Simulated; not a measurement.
# FeGeAu2S4, r2SCAN +U: a self-consistent calculation at fixed positions

Program: an electronic-structure code (development build), plane waves with its own PAW datasets. The cell is a known structure type with other elements put in, then strained and with its atoms displaced. It was generated, and needn't be a real material.

## Input

Lengths are in Å, energies in eV and positions fractional. Keys for the starting density, mixing and convergence are left out.

```yaml
crystal:
  lattice:
    - [0.017891, 5.646265, -0.058078]
    - [5.534991, 0.017891, 0.000204]
    - [2.776241, 2.889119, -5.641577]
  atoms:
    - { symbol: Fe, position: [0.017284, 0.031021, 0.989511] }
    - { symbol: Ge, position: [0.508648, 0.48993, 0.992333] }
    - { symbol: Au, position: [0.24444, 0.734953, 0.516446] }
    - { symbol: Au, position: [0.761659, 0.246129, 0.498656] }
    - { symbol: S, position: [0.372945, 0.352781, 0.734519] }
    - { symbol: S, position: [0.604043, 0.109595, 0.257478] }
    - { symbol: S, position: [0.884482, 0.87828, 0.753566] }
    - { symbol: S, position: [0.093926, 0.625381, 0.269583] }
kpoints:
  mp_grid: { grid: [4, 4, 3], shift: [0.5, 0.5, 0.0] }
magnetization:
  spin_polarized: true
scf:
  occupations: { method: methfessel_paxton, width: 0.0796 }
hamiltonian:
  pseudopotentials: { kind: paw }
  xc: r2scan
  hubbard:
    projectors: all-electron-ortho-atomic
    sites: [{ species: Fe, l: d, u_eff: 1.99 }]
basis:
  ecutwfc: 500
```

## Result

- Free energy: -38738.6080 eV per cell, -4842.3260 eV per atom (its zero depends on the PAW datasets)
- Energy extrapolated to zero smearing: -38738.6077 eV per cell
- Valence electrons: 92
- k-points at the start of the run: 24
- Spin: collinear
- Total spin moment of the cell: about 3.6 μB

Electrons near each atom are the smooth valence density's integral over a sphere (radii in Å: Fe 1.40, Ge 1.40, Au 1.40, S 1.32). The spheres may overlap, only waves up to 11 Å⁻¹ are summed, and the values aren't ionic charges. The spin moments are the program's own, from other spheres that don't overlap.

| Atom | Electrons | Spin moment, μB |
|---|---|---|
| Fe 1 | 15.26 | 3.31 |
| Ge 2 | 12.62 | -0.01 |
| Au 3 | 18.03 | -0.01 |
| Au 4 | 18.03 | -0.01 |
| S 5 | 5.56 | 0.00 |
| S 6 | 5.43 | 0.00 |
| S 7 | 5.43 | -0.01 |
| S 8 | 5.41 | 0.00 |

Eigenvalues of the Hubbard occupation matrices (spin up; spin down):

- Fe 1 3d: 0.98 0.98 0.99 0.99 1.00; 0.06 0.11 0.14 0.20 0.90

Long-wave Fourier components of the smooth valence density, as its integral over the cell times exp(-iG·r), in electrons:

| h k l | d, Å | Re | Im |
|---|---|---|---|
| 0 0 1 | 5.612 | -7.43 | 3.05 |
| 1 0 1 | 5.085 | 2.61 | 0.14 |
| 1 0 0 | 5.002 | 4.04 | -0.91 |
| 0 1 0 | 4.964 | 1.48 | -3.60 |
| 0 1 1 | 4.964 | 2.63 | -2.67 |
| 1 1 1 | 3.965 | -5.03 | -1.80 |
| 1 -1 0 | 3.940 | -4.70 | 0.60 |
| 1 1 2 | 3.260 | 47.4 | -14.0 |
| 1 -1 1 | 3.246 | 46.4 | 9.71 |
| 1 1 0 | 3.217 | 44.4 | 9.03 |
| 1 -1 -1 | 3.203 | 46.5 | -13.5 |
| 1 0 2 | 3.148 | -0.01 | 0.78 |
| 0 1 -1 | 3.100 | 3.45 | -2.92 |
| 0 1 2 | 3.099 | 2.35 | -2.09 |

This state isn't known to be the ground state.
